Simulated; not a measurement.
# SmS, r2SCAN: a self-consistent calculation at fixed positions

Program: an electronic-structure code (development build), plane waves with its own PAW datasets. The cell matches entry 1537773 of the Crystallography Open Database, at 1.040 times its volume per atom.

## Input

Lengths are in Å, energies in eV and positions fractional. Keys for the starting density, mixing and convergence are left out.

```yaml
crystal:
  lattice:
    - [0.0, 2.88752565, 2.88752565]
    - [2.88752565, 0.0, 2.88752565]
    - [2.88752565, 2.88752565, 0.0]
  atoms:
    - { symbol: Sm, position: [0.5, 0.5, 0.5] }
    - { symbol: S, position: [0.0, 0.0, 0.0] }
kpoints:
  mp_grid: { grid: [5, 5, 5], shift: [0.0, 0.0, 0.0] }
magnetization:
  spin_polarized: false
scf:
  occupations: { method: fermi_dirac }
  lower_state_search: standard
hamiltonian:
  pseudopotentials: { kind: paw }
  xc: r2scan
basis:
  ecutwfc: 500
```

## Result

- Free energy: -9163.8724 eV per cell, -4581.9362 eV per atom (its zero depends on the PAW datasets)
- Energy extrapolated to zero smearing: -9163.8192 eV per cell
- Valence electrons: 22
- k-points at the start of the run: 63 (the crystal's symmetry wasn't imposed)
- Spin: not polarised

Electrons near each atom are the smooth valence density's integral over a sphere (radii in Å: Sm 1.40, S 1.32). The spheres may overlap, only waves up to 11 Å⁻¹ are summed, and the values aren't ionic charges.

| Atom | Electrons |
|---|---|
| Sm 1 | 13.72 |
| S 2 | 5.46 |

Long-wave Fourier components of the smooth valence density, as its integral over the cell times exp(-iG·r), in electrons:

| h k l | d, Å | Re | Im |
|---|---|---|---|
| 1 1 1 | 3.334 | -6.40 | 0.00 |
| 0 0 1 | 3.334 | -6.40 | 0.00 |
| 0 1 0 | 3.334 | -6.41 | 0.00 |
| 1 0 0 | 3.334 | -6.40 | 0.00 |
| 0 1 1 | 2.888 | 10.9 | 0.00 |
| 1 0 1 | 2.888 | 10.9 | 0.00 |
| 1 1 0 | 2.888 | 10.9 | 0.00 |
| 1 1 2 | 2.042 | 6.19 | 0.00 |
| 1 2 1 | 2.042 | 6.19 | 0.00 |
| 1 -1 0 | 2.042 | 6.19 | 0.00 |
| 2 1 1 | 2.042 | 6.19 | 0.00 |
| 0 1 -1 | 2.042 | 6.19 | 0.00 |
| 1 0 -1 | 2.042 | 6.19 | 0.00 |
| 0 1 2 | 1.741 | -3.67 | 0.00 |

This state isn't known to be the ground state.
